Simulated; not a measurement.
# Ge2Be2O8, PBE: a self-consistent calculation at fixed positions

Program: an electronic-structure code (development build), plane waves with its own PAW datasets. The cell is a known structure type with other elements put in, then strained and with its atoms displaced. It was generated, and needn't be a real material.

## Input

Lengths are in Å, energies in eV and positions fractional. Keys for the starting density, mixing and convergence are left out.

```yaml
crystal:
  lattice:
    - [-3.399151, 3.239952, 2.809089]
    - [3.428787, -3.288556, 2.898105]
    - [3.231418, 3.120823, -2.864387]
  atoms:
    - { symbol: Ge, position: [0.008328, 0.00475, 0.001857] }
    - { symbol: Ge, position: [0.768705, 0.260698, 0.501065] }
    - { symbol: Be, position: [0.50852, 0.514929, 0.003757] }
    - { symbol: Be, position: [0.244455, 0.737494, 0.485418] }
    - { symbol: O, position: [0.514742, 0.346559, 0.186192] }
    - { symbol: O, position: [0.07138, 0.379512, 0.308626] }
    - { symbol: O, position: [0.16735, 0.346227, 0.832695] }
    - { symbol: O, position: [0.095293, 0.774085, 0.683518] }
    - { symbol: O, position: [0.232966, 0.911408, 0.321215] }
    - { symbol: O, position: [0.674594, 0.48634, 0.823486] }
    - { symbol: O, position: [0.621769, 0.926399, 0.697904] }
    - { symbol: O, position: [0.696271, 0.863752, 0.194636] }
kpoints:
  mp_grid: { grid: [4, 4, 4], shift: [0.0, 0.0, 0.5] }
magnetization:
  spin_polarized: false
scf:
  occupations: { method: fermi_dirac }
  lower_state_search: "off"
hamiltonian:
  pseudopotentials: { kind: paw }
  xc: pbe
basis:
  ecutwfc: 420
```

## Result

- Free energy: -13304.6970 eV per cell, -1108.7247 eV per atom (its zero depends on the PAW datasets)
- Energy extrapolated to zero smearing: -13304.4710 eV per cell
- Valence electrons: 80
- k-points at the start of the run: 32
- Spin: not polarised

Electrons near each atom are the smooth valence density's integral over a sphere (radii in Å: Ge 1.40, Be 1.31, O 0.95). The spheres may overlap, only waves up to 11 Å⁻¹ are summed, and the values aren't ionic charges.

| Atom | Electrons |
|---|---|
| Ge 1 | 12.94 |
| Ge 2 | 12.75 |
| Be 3 | 6.46 |
| Be 4 | 5.72 |
| O 5 | 5.60 |
| O 6 | 5.60 |
| O 7 | 5.64 |
| O 8 | 5.55 |
| O 9 | 5.60 |
| O 10 | 5.53 |
| O 11 | 5.57 |
| O 12 | 5.57 |

Long-wave Fourier components of the smooth valence density, as its integral over the cell times exp(-iG·r), in electrons:

| h k l | d, Å | Re | Im |
|---|---|---|---|
| 1 -1 0 | 4.718 | 1.29 | 0.69 |
| 0 0 1 | 4.481 | 0.82 | -0.55 |
| 0 1 0 | 4.352 | 7.61 | -8.74 |
| 1 0 -1 | 4.311 | 6.66 | -7.63 |
| 0 1 -1 | 4.282 | 8.42 | 7.50 |
| 1 0 0 | 4.210 | 10.4 | 8.13 |
| 1 -1 -1 | 3.327 | 27.2 | 0.83 |
| 1 -1 1 | 3.177 | 26.9 | -1.21 |
| 1 1 -1 | 2.853 | 0.12 | 1.83 |
| 1 -2 0 | 2.682 | 0.75 | -1.48 |
| 2 -1 -1 | 2.645 | 3.00 | 1.40 |
| 1 -2 1 | 2.625 | 2.15 | 3.48 |
| 2 -1 0 | 2.583 | -0.65 | -1.52 |
| 0 1 1 | 2.577 | 1.39 | 1.58 |

This state isn't known to be the ground state.
